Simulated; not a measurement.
# Sr2MoMgO6, r2SCAN: a self-consistent calculation at fixed positions

Program: an electronic-structure code (development build), plane waves with its own PAW datasets. The cell is a slab in vacuum. It was generated, and needn't be a real material.

## Input

Lengths are in Å, energies in eV and positions fractional. Keys for the starting density, mixing and convergence are left out.

```yaml
crystal:
  lattice:
    - [5.587073, 0.0, 0.0]
    - [0.04804, 5.622513, 0.0]
    - [0.0, 0.0, 19.37521547]
  atoms:
    - { symbol: Sr, position: [0.82926, 0.366334, 0.5507659] }
    - { symbol: Sr, position: [0.408452, 0.886176, 0.55076088] }
    - { symbol: Mo, position: [0.850235, 0.871727, 0.45298817] }
    - { symbol: Mg, position: [0.377009, 0.364798, 0.45900399] }
    - { symbol: O, position: [0.365642, 0.411628, 0.55974486] }
    - { symbol: O, position: [0.858259, 0.840317, 0.5612952] }
    - { symbol: O, position: [0.170624, 0.660031, 0.46031792] }
    - { symbol: O, position: [0.605345, 0.115153, 0.45692135] }
    - { symbol: O, position: [0.68071, 0.576959, 0.44695157] }
    - { symbol: O, position: [0.0725, 0.129282, 0.4387048] }
kpoints:
  mp_grid: { grid: [3, 3, 1], shift: [0.5, 0.5, 0.0] }
magnetization:
  spin_polarized: true
scf:
  occupations: { method: fermi_dirac }
hamiltonian:
  pseudopotentials: { kind: paw }
  xc: r2scan
efield:
  axis: 3
  dipole_correction: true
basis:
  ecutwfc: 500
```

## Result

- Free energy: -17421.7058 eV per cell, -1742.1706 eV per atom (its zero depends on the PAW datasets)
- Energy extrapolated to zero smearing: -17421.7028 eV per cell
- Valence electrons: 80
- k-points at the start of the run: 5
- Spin: collinear, with every site's spin moment under 0.01 μB

Electrons near each atom are the smooth valence density's integral over a sphere (radii in Å: Sr 1.40, Mo 1.40, Mg 1.40, O 0.95). The spheres may overlap, only waves up to 11 Å⁻¹ are summed, and the values aren't ionic charges.

| Atom | Electrons |
|---|---|
| Sr 1 | 8.02 |
| Sr 2 | 8.04 |
| Mo 3 | 12.91 |
| Mg 4 | 9.81 |
| O 5 | 5.60 |
| O 6 | 5.58 |
| O 7 | 5.60 |
| O 8 | 5.76 |
| O 9 | 5.68 |
| O 10 | 5.62 |

Long-wave Fourier components of the smooth valence density, as the integral over the cell of the density times exp(-iG·r), in electrons:

| h k l | d, Å | Re | Im |
|---|---|---|---|
| 0 0 1 | 19.375 | -75.1 | -3.31 |
| 0 0 2 | 9.688 | 61.4 | 6.63 |
| 0 0 3 | 6.458 | -41.8 | -9.81 |
| 0 1 0 | 5.622 | 0.75 | 2.21 |
| 1 0 0 | 5.587 | -1.66 | 6.54 |
| 0 1 1 | 5.400 | -0.92 | -3.54 |
| 0 1 -1 | 5.400 | -0.28 | -0.60 |
| 1 0 1 | 5.368 | 2.41 | -7.92 |
| 1 0 -1 | 5.368 | 1.11 | -4.16 |
| 0 1 2 | 4.863 | 0.77 | 4.23 |
| 0 1 -2 | 4.863 | -0.40 | -0.88 |
| 0 0 4 | 4.844 | 20.1 | 12.6 |
| 1 0 2 | 4.840 | -3.17 | 7.91 |
| 1 0 -2 | 4.840 | -0.88 | 1.42 |

This state isn't known to be the ground state.
